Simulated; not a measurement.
# O6Pb2TeNi, PBEsol +U: a self-consistent calculation at fixed positions

Program: an electronic-structure code (development build), plane waves with its own PAW datasets. The cell is a known structure type with other elements put in, then strained and with its atoms displaced. It was generated, and needn't be a real material.

## Input

Lengths are in Å, energies in eV and positions fractional. Keys for the starting density, mixing and convergence are left out.

```yaml
crystal:
  lattice:
    - [0.068713, 3.941155, 4.008806]
    - [3.903132, -0.000794, 4.078314]
    - [3.894724, 4.002253, 0.007614]
  atoms:
    - { symbol: O, position: [0.706229, 0.270016, 0.26146] }
    - { symbol: O, position: [0.22968, 0.720858, 0.286534] }
    - { symbol: O, position: [0.206468, 0.762812, 0.729576] }
    - { symbol: O, position: [0.716243, 0.266153, 0.751527] }
    - { symbol: O, position: [0.25317, 0.193828, 0.756956] }
    - { symbol: O, position: [0.736866, 0.755349, 0.269361] }
    - { symbol: Pb, position: [0.286029, 0.235975, 0.217883] }
    - { symbol: Pb, position: [0.77412, 0.715387, 0.75052] }
    - { symbol: Te, position: [0.462065, 0.504041, 0.478753] }
    - { symbol: Ni, position: [0.014625, 0.021273, 0.933166] }
kpoints:
  mp_grid: { grid: [4, 4, 4], shift: [0.5, 0.5, 0.0] }
magnetization:
  spin_polarized: false
scf:
  occupations: { method: fermi_dirac, width: 0.029 }
hamiltonian:
  pseudopotentials: { kind: paw }
  xc: pbesol
  hubbard:
    projectors: all-electron-ortho-atomic
    sites: [{ species: Ni, l: d, u_eff: 2.14 }]
basis:
  ecutwfc: 420
```

## Result

- Free energy: -39572.0711 eV per cell, -3957.2071 eV per atom (its zero depends on the PAW datasets)
- Energy extrapolated to zero smearing: -39572.0681 eV per cell
- Valence electrons: 98
- k-points at the start of the run: 32
- Spin: not polarised

Electrons near each atom are the smooth valence density's integral over a sphere (radii in Å: O 0.95, Pb 1.40, Te 1.40, Ni 1.38). The spheres may overlap, only waves up to 11 Å⁻¹ are summed, and the values aren't ionic charges.

| Atom | Electrons |
|---|---|
| O 1 | 5.83 |
| O 2 | 5.89 |
| O 3 | 5.73 |
| O 4 | 5.62 |
| O 5 | 5.75 |
| O 6 | 5.57 |
| Pb 7 | 11.83 |
| Pb 8 | 11.83 |
| Te 9 | 15.81 |
| Ni 10 | 18.65 |

Eigenvalues of the Hubbard occupation matrices (for one spin):

- Ni 10 3d: 0.54 0.71 0.98 0.99 0.99

Long-wave Fourier components of the smooth valence density, as its integral over the cell times exp(-iG·r), in electrons:

| h k l | d, Å | Re | Im |
|---|---|---|---|
| 1 1 1 | 4.599 | 4.49 | -1.05 |
| 0 1 0 | 4.597 | 2.37 | -1.67 |
| 0 0 1 | 4.585 | 1.72 | 5.08 |
| 1 0 0 | 4.492 | 2.14 | -4.13 |
| 1 1 0 | 4.039 | 17.0 | 1.63 |
| 1 0 1 | 3.971 | 15.8 | 12.5 |
| 0 1 1 | 3.864 | 17.2 | 1.53 |
| 0 1 -1 | 2.854 | 25.7 | -12.1 |
| 1 2 1 | 2.820 | 27.1 | 4.71 |
| 2 1 1 | 2.810 | 24.8 | 4.92 |
| 1 1 2 | 2.791 | 23.5 | 12.3 |
| 1 0 -1 | 2.765 | 24.3 | -9.85 |
| 1 -1 0 | 2.748 | 25.9 | -6.96 |
| 1 2 0 | 2.442 | 1.25 | -6.77 |

This state isn't known to be the ground state.
